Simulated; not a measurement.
# Sn2Cd2S8Li4, a composed functional: a self-consistent calculation at fixed positions

Program: an electronic-structure code (development build), plane waves with its own PAW datasets. The cell is a known structure type with other elements put in, at an estimated volume, with no exact symmetry. It was generated, and needn't be a real material.

## Input

Lengths are in Å, energies in eV and positions fractional. Keys for the starting density, mixing and convergence are left out.

```yaml
crystal:
  lattice:
    - [7.97173517, -0.03643832, -0.01903395]
    - [-0.03191746, 6.85333452, -0.02133564]
    - [-0.01552424, -0.01986713, 6.53880904]
  atoms:
    - { symbol: Sn, position: [0.492507, 0.184852, 0.803893] }
    - { symbol: Sn, position: [0.996336, 0.847368, 0.304837] }
    - { symbol: Cd, position: [0.504154, 0.848724, 0.292713] }
    - { symbol: Cd, position: [0.025879, 0.16508, 0.812082] }
    - { symbol: S, position: [0.500566, 0.198951, 0.172408] }
    - { symbol: S, position: [0.990868, 0.810756, 0.649656] }
    - { symbol: S, position: [0.517936, 0.821643, 0.703025] }
    - { symbol: S, position: [0.003928, 0.142089, 0.189796] }
    - { symbol: S, position: [0.254799, 0.336631, 0.670782] }
    - { symbol: S, position: [0.230374, 0.665582, 0.175598] }
    - { symbol: S, position: [0.724895, 0.362094, 0.687863] }
    - { symbol: S, position: [0.772961, 0.679524, 0.193577] }
    - { symbol: Li, position: [0.261994, 0.32667, 0.283739] }
    - { symbol: Li, position: [0.259048, 0.668142, 0.790743] }
    - { symbol: Li, position: [0.754704, 0.326026, 0.32989] }
    - { symbol: Li, position: [0.735749, 0.668395, 0.784458] }
kpoints:
  mp_grid: { grid: [3, 3, 3], shift: [0.0, 0.5, 0.5] }
magnetization:
  spin_polarized: false
scf:
  occupations: { method: fermi_dirac }
  lower_state_search: "off"
hamiltonian:
  pseudopotentials: { kind: paw }
  xc: { exchange: { rpw86: 0.3, slater: 0.7 }, correlation: pbe }
basis:
  ecutwfc: 420
```

## Result

- Free energy: -35855.9502 eV per cell, -2240.9969 eV per atom (its zero depends on the PAW datasets)
- Energy extrapolated to zero smearing: -35855.9502 eV per cell
- Valence electrons: 128
- k-points at the start of the run: 14
- Spin: not polarised

Electrons near each atom are the smooth valence density's integral over a sphere (radii in Å: Sn 1.40, Cd 1.40, S 1.32, Li 1.40). The spheres may overlap, only waves up to 11 Å⁻¹ are summed, and the values aren't ionic charges.

| Atom | Electrons |
|---|---|
| Sn 1 | 12.41 |
| Sn 2 | 12.84 |
| Cd 3 | 18.70 |
| Cd 4 | 18.76 |
| S 5 | 5.35 |
| S 6 | 5.38 |
| S 7 | 5.25 |
| S 8 | 5.52 |
| S 9 | 5.41 |
| S 10 | 5.30 |
| S 11 | 5.34 |
| S 12 | 5.42 |
| Li 13 | 2.97 |
| Li 14 | 2.85 |
| Li 15 | 2.81 |
| Li 16 | 3.29 |

Long-wave Fourier components of the smooth valence density, as the integral over the cell of the density times exp(-iG·r), in electrons:

| h k l | d, Å | Re | Im |
|---|---|---|---|
| 1 0 0 | 7.971 | -0.30 | -2.07 |
| 0 1 0 | 6.853 | 25.0 | -0.69 |
| 0 0 1 | 6.539 | 0.93 | -0.88 |
| 1 -1 0 | 5.221 | 6.84 | 5.45 |
| 1 1 0 | 5.173 | -2.88 | -7.77 |
| 1 0 -1 | 5.067 | -0.21 | -10.6 |
| 1 0 1 | 5.044 | 5.04 | 5.60 |
| 0 1 -1 | 4.745 | -34.9 | -8.64 |
| 0 1 1 | 4.716 | 36.5 | -18.6 |
| 1 -1 1 | 4.083 | 3.66 | 10.2 |
| 1 -1 -1 | 4.077 | 0.43 | -6.87 |
| 1 1 -1 | 4.072 | -1.45 | -6.26 |
| 1 1 1 | 4.042 | 4.40 | 2.24 |
| 2 0 0 | 3.986 | 41.6 | -5.57 |

This state isn't known to be the ground state.
